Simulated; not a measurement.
# Hg2P2O8, PBE: a self-consistent calculation at fixed positions

Program: an electronic-structure code (development build), plane waves with its own PAW datasets. The cell is a known structure type with other elements put in, at an estimated volume. It was generated, and needn't be a real material.

## Input

Lengths are in Å, energies in eV and positions fractional. Keys for the starting density, mixing and convergence are left out.

```yaml
crystal:
  lattice:
    - [4.716676, 0.0, 0.0]
    - [0.0, 6.823715, 0.0]
    - [-0.499552, 0.0, 4.524877]
  atoms:
    - { symbol: Hg, position: [0.144, 0.0, 0.175] }
    - { symbol: Hg, position: [0.856, 0.5, 0.825] }
    - { symbol: P, position: [0.31, 0.5, 0.325] }
    - { symbol: P, position: [0.69, 0.0, 0.675] }
    - { symbol: O, position: [0.22, 0.332, 0.125] }
    - { symbol: O, position: [0.78, 0.832, 0.875] }
    - { symbol: O, position: [0.108, 0.668, 0.257] }
    - { symbol: O, position: [0.892, 0.168, 0.743] }
    - { symbol: O, position: [0.607, 0.561, 0.278] }
    - { symbol: O, position: [0.393, 0.061, 0.722] }
    - { symbol: O, position: [0.3, 0.439, 0.64] }
    - { symbol: O, position: [0.7, 0.939, 0.36] }
kpoints:
  mp_grid: { grid: [4, 3, 4], shift: [0.0, 0.0, 0.5] }
magnetization:
  spin_polarized: false
scf:
  occupations: { method: methfessel_paxton, width: 0.0206 }
  lower_state_search: "off"
hamiltonian:
  pseudopotentials: { kind: paw }
  xc: pbe
basis:
  ecutwfc: 420
```

## Result

- Free energy: -33669.5370 eV per cell, -2805.7947 eV per atom (its zero depends on the PAW datasets)
- Energy extrapolated to zero smearing: -33669.5370 eV per cell
- Valence electrons: 98
- k-points at the start of the run: 16
- Spin: not polarised

Electrons near each atom are the smooth valence density's integral over a sphere (radii in Å: Hg 1.40, P 1.39, O 0.95). The spheres may overlap, only waves up to 11 Å⁻¹ are summed, and the values aren't ionic charges.

| Atom | Electrons |
|---|---|
| Hg 1 | 18.34 |
| Hg 2 | 18.34 |
| P 3 | 10.69 |
| P 4 | 10.69 |
| O 5 | 5.88 |
| O 6 | 5.88 |
| O 7 | 5.88 |
| O 8 | 5.88 |
| O 9 | 5.82 |
| O 10 | 5.82 |
| O 11 | 5.84 |
| O 12 | 5.84 |

Long-wave Fourier components of the smooth valence density, as its integral over the cell times exp(-iG·r), in electrons:

| h k l | d, Å | Re | Im |
|---|---|---|---|
| 1 0 0 | 4.688 | 16.3 | 0.00 |
| 0 0 1 | 4.525 | 10.1 | 0.00 |
| 1 1 0 | 3.864 | -9.14 | -7.55 |
| 1 -1 0 | 3.864 | 9.14 | -7.55 |
| 0 1 1 | 3.771 | 9.21 | -11.3 |
| 0 1 -1 | 3.771 | -9.21 | 11.3 |
| 1 0 -1 | 3.450 | 34.9 | 0.00 |
| 0 2 0 | 3.412 | 35.2 | -0.03 |
| 1 0 1 | 3.091 | -8.79 | 0.00 |
| 1 1 -1 | 3.079 | -4.92 | 3.80 |
| 1 -1 -1 | 3.079 | 4.92 | 3.80 |
| 1 1 1 | 2.815 | -1.52 | -25.0 |
| 1 -1 1 | 2.815 | 1.52 | -25.0 |
| 1 2 0 | 2.759 | 2.53 | -1.54 |

This state isn't known to be the ground state.
